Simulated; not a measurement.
# Li3CBi2, PBE: a self-consistent calculation at fixed positions

Program: an electronic-structure code (development build), plane waves with its own PAW datasets. The cell is a known structure type with other elements put in, at an estimated volume. It was generated, and needn't be a real material.

## Input

Lengths are in Å, energies in eV and positions fractional. Keys for the starting density, mixing and convergence are left out.

```yaml
crystal:
  lattice:
    - [2.168844, 3.756545, 0.0]
    - [-2.168844, 3.756545, 0.0]
    - [0.0, 0.0, 6.932141]
  atoms:
    - { symbol: Li, position: [0.3333, 0.3334, 0.647] }
    - { symbol: Li, position: [0.6667, 0.6666, 0.353] }
    - { symbol: Li, position: [0.0, 0.0, 0.5] }
    - { symbol: C, position: [0.0, 0.0, 0.0] }
    - { symbol: Bi, position: [0.3333, 0.3334, 0.25328] }
    - { symbol: Bi, position: [0.6667, 0.6666, 0.74672] }
kpoints:
  mp_grid: { grid: [5, 5, 3], shift: [0.0, 0.0, 0.0] }
magnetization:
  spin_polarized: false
scf:
  occupations: { method: fermi_dirac, width: 0.023 }
  lower_state_search: "off"
hamiltonian:
  pseudopotentials: { kind: paw }
  xc: pbe
basis:
  ecutwfc: 420
```

## Result

- Free energy: -25653.4318 eV per cell, -4275.5720 eV per atom (its zero depends on the PAW datasets)
- Energy extrapolated to zero smearing: -25653.4271 eV per cell
- Valence electrons: 43
- k-points at the start of the run: 24
- Spin: not polarised

Electrons near each atom are the smooth valence density's integral over a sphere (radii in Å: Li 1.40, C 1.06, Bi 1.40). The spheres may overlap, only waves up to 11 Å⁻¹ are summed, and the values aren't ionic charges.

| Atom | Electrons |
|---|---|
| Li 1 | 3.07 |
| Li 2 | 3.07 |
| Li 3 | 2.77 |
| C 4 | 3.00 |
| Bi 5 | 12.87 |
| Bi 6 | 12.87 |

Long-wave Fourier components of the smooth valence density, as its integral over the cell times exp(-iG·r), in electrons:

| h k l | d, Å | Re | Im |
|---|---|---|---|
| 0 0 1 | 6.932 | -2.74 | 0.00 |
| 0 1 0 | 3.756 | -6.97 | 0.00 |
| 1 0 0 | 3.756 | -6.95 | 0.00 |
| 1 1 0 | 3.756 | -6.95 | 0.00 |
| 0 0 2 | 3.466 | -14.6 | 0.00 |
| 0 1 1 | 3.303 | -10.4 | 0.00 |
| 0 1 -1 | 3.303 | 14.2 | 0.00 |
| 1 0 1 | 3.303 | -10.5 | 0.00 |
| 1 0 -1 | 3.303 | 14.3 | 0.00 |
| 1 1 1 | 3.303 | 14.3 | 0.00 |
| 1 1 -1 | 3.303 | -10.5 | 0.00 |
| 0 1 2 | 2.547 | 7.91 | 0.00 |
| 0 1 -2 | 2.547 | 12.6 | 0.00 |
| 1 0 2 | 2.547 | 7.90 | 0.00 |

This state isn't known to be the ground state.
